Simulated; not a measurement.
# Si2CaCu2, a composed functional: a self-consistent calculation at fixed positions

Program: an electronic-structure code (development build), plane waves with its own PAW datasets. The cell is strained, with displaced atoms. It was generated, and needn't be a real material.

## Input

Lengths are in Å, energies in eV and positions fractional. Keys for the starting density, mixing and convergence are left out.

```yaml
crystal:
  lattice:
    - [0.007131, 4.079353, -0.007578]
    - [4.075525, 0.007131, -0.031204]
    - [2.079946, 2.052621, -5.069737]
  atoms:
    - { symbol: Si, position: [0.362933, 0.326747, 0.273358] }
    - { symbol: Si, position: [0.633297, 0.637999, 0.750921] }
    - { symbol: Ca, position: [0.975419, 0.03972, 0.004447] }
    - { symbol: Cu, position: [0.786996, 0.266892, 0.481943] }
    - { symbol: Cu, position: [0.231505, 0.771123, 0.494367] }
kpoints:
  mp_grid: { grid: [5, 5, 4], shift: [0.5, 0.0, 0.0] }
magnetization:
  spin_polarized: false
scf:
  occupations: { method: fermi_dirac }
  lower_state_search: "off"
hamiltonian:
  pseudopotentials: { kind: paw }
  xc: { exchange: { slater: 0.34, b88: 0.66 }, correlation: lda }
basis:
  ecutwfc: 420
```

## Result

- Free energy: -16352.4648 eV per cell, -3270.4930 eV per atom (its zero depends on the PAW datasets)
- Energy extrapolated to zero smearing: -16352.4396 eV per cell
- Valence electrons: 56
- k-points at the start of the run: 51
- Spin: not polarised

Electrons near each atom are the smooth valence density's integral over a sphere (radii in Å: Si 1.40, Ca 1.40, Cu 1.40). The spheres may overlap, only waves up to 11 Å⁻¹ are summed, and the values aren't ionic charges.

| Atom | Electrons |
|---|---|
| Si 1 | 3.75 |
| Si 2 | 3.43 |
| Ca 3 | 8.54 |
| Cu 4 | 18.89 |
| Cu 5 | 18.94 |

Long-wave Fourier components of the smooth valence density, as its integral over the cell times exp(-iG·r), in electrons:

| h k l | d, Å | Re | Im |
|---|---|---|---|
| 0 0 1 | 5.050 | -26.7 | -2.75 |
| 0 1 1 | 3.799 | 1.83 | -1.88 |
| 1 0 1 | 3.787 | -0.28 | 0.95 |
| 1 0 0 | 3.778 | 9.70 | 0.69 |
| 0 1 0 | 3.759 | 4.85 | -1.95 |
| 1 1 1 | 2.888 | -21.0 | 2.39 |
| 1 -1 0 | 2.878 | -21.2 | 0.19 |
| 0 1 2 | 2.615 | 8.13 | -1.44 |
| 1 0 2 | 2.601 | 8.51 | 0.58 |
| 1 0 -1 | 2.592 | 0.17 | 1.75 |
| 0 1 -1 | 2.576 | 6.51 | -0.98 |
| 0 0 2 | 2.525 | 29.8 | 3.88 |
| 1 1 2 | 2.522 | 31.4 | -1.51 |
| 1 -1 -1 | 2.509 | 30.2 | 1.65 |

This state isn't known to be the ground state.
